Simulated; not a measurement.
# BrAg, r2SCAN: a self-consistent calculation at fixed positions

Program: an electronic-structure code (development build), plane waves with its own PAW datasets. The cell is a known structure type with other elements put in, then strained and with its atoms displaced. It was generated, and needn't be a real material.

## Input

Lengths are in Å, energies in eV and positions fractional. Keys for the starting density, mixing and convergence are left out.

```yaml
crystal:
  lattice:
    - [3.701071, 0.007839, -0.047812]
    - [0.007839, 3.655825, -0.004934]
    - [-0.047812, -0.004934, 3.712169]
  atoms:
    - { symbol: Br, position: [0.916489, 0.992423, 0.022622] }
    - { symbol: Ag, position: [0.572012, 0.507584, 0.476318] }
kpoints:
  mp_grid: { grid: [5, 5, 5], shift: [0.0, 0.0, 0.5] }
magnetization:
  spin_polarized: false
scf:
  occupations: { method: fermi_dirac, width: 0.0245 }
  lower_state_search: "off"
hamiltonian:
  pseudopotentials: { kind: paw }
  xc: r2scan
basis:
  ecutwfc: 500
```

## Result

- Free energy: -10397.3246 eV per cell, -5198.6623 eV per atom (its zero depends on the PAW datasets)
- Energy extrapolated to zero smearing: -10397.3246 eV per cell
- Valence electrons: 26
- k-points at the start of the run: 63
- Spin: not polarised

Electrons near each atom are the smooth valence density's integral over a sphere (radii in Å: Br 1.40, Ag 1.40). The spheres may overlap, only waves up to 11 Å⁻¹ are summed, and the values aren't ionic charges.

| Atom | Electrons |
|---|---|
| Br 1 | 6.09 |
| Ag 2 | 17.80 |

Long-wave Fourier components of the smooth valence density, as the integral over the cell of the density times exp(-iG·r), in electrons:

| h k l | d, Å | Re | Im |
|---|---|---|---|
| 0 0 1 | 3.711 | -10.3 | -2.70 |
| 1 0 0 | 3.700 | -9.49 | 8.28 |
| 0 1 0 | 3.656 | -10.3 | 0.87 |
| 1 0 -1 | 2.655 | 11.2 | -5.19 |
| 0 1 -1 | 2.608 | 13.2 | -1.83 |
| 1 1 0 | 2.606 | 11.7 | -4.33 |
| 0 1 1 | 2.601 | 13.3 | 0.95 |
| 1 -1 0 | 2.595 | 12.2 | -3.52 |
| 1 0 1 | 2.587 | 12.7 | -2.62 |
| 1 1 -1 | 2.153 | -6.63 | 6.36 |
| 1 -1 -1 | 2.143 | -7.05 | 5.50 |
| 1 1 1 | 2.113 | -7.68 | 3.55 |
| 1 -1 1 | 2.111 | -7.90 | 2.63 |
| 0 0 2 | 1.856 | 7.71 | 2.10 |

This state isn't known to be the ground state.
